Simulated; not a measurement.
# GdMg, PBE: a self-consistent calculation at fixed positions

Program: an electronic-structure code (development build), plane waves with its own PAW datasets. The cell is a crystal's, with a point defect. It was generated, and needn't be a real material.

## Input

Lengths are in Å, energies in eV and positions fractional. Keys for the starting density, mixing and convergence are left out.

```yaml
crystal:
  lattice:
    - [3.689993, -0.06882, 0.055504]
    - [-0.06882, 4.078468, 0.031947]
    - [0.055504, 0.031947, 3.896907]
  atoms:
    - { symbol: Gd, position: [0.504583, 0.542222, 0.478132] }
    - { symbol: Mg, position: [0.068669, 0.982907, 0.959699] }
kpoints:
  mp_grid: { grid: [5, 5, 5], shift: [0.0, 0.5, 0.0] }
magnetization:
  spin_polarized: false
scf:
  occupations: { method: fermi_dirac }
  lower_state_search: "off"
hamiltonian:
  pseudopotentials: { kind: paw }
  xc: pbe
basis:
  ecutwfc: 420
```

## Result

- Free energy: -11249.0775 eV per cell, -5624.5387 eV per atom (its zero depends on the PAW datasets)
- Energy extrapolated to zero smearing: -11248.6363 eV per cell
- Valence electrons: 28
- k-points at the start of the run: 63
- Spin: not polarised

Electrons near each atom are the smooth valence density's integral over a sphere (radii in Å: Gd 1.40, Mg 1.40). The spheres may overlap, only waves up to 11 Å⁻¹ are summed, and the values aren't ionic charges.

| Atom | Electrons |
|---|---|
| Gd 1 | 15.83 |
| Mg 2 | 8.94 |

Long-wave Fourier components of the smooth valence density, as its integral over the cell times exp(-iG·r), in electrons:

| h k l | d, Å | Re | Im |
|---|---|---|---|
| 0 1 0 | 4.076 | -4.53 | 4.30 |
| 0 0 1 | 3.895 | -4.86 | 0.26 |
| 1 0 0 | 3.687 | -5.17 | -2.90 |
| 0 1 1 | 2.840 | 16.4 | 1.16 |
| 0 1 -1 | 2.793 | 15.8 | -4.86 |
| 1 -1 0 | 2.784 | 15.4 | -1.19 |
| 1 0 1 | 2.718 | 16.2 | -0.15 |
| 1 1 0 | 2.687 | 15.5 | -4.90 |
| 1 0 -1 | 2.639 | 14.4 | -5.75 |
| 1 -1 1 | 2.277 | -1.61 | -4.68 |
| 1 -1 -1 | 2.254 | -3.63 | -5.14 |
| 1 1 1 | 2.246 | -1.73 | 0.80 |
| 1 1 -1 | 2.179 | -1.87 | -0.10 |
| 0 2 0 | 2.038 | 11.6 | -2.26 |

This state isn't known to be the ground state.
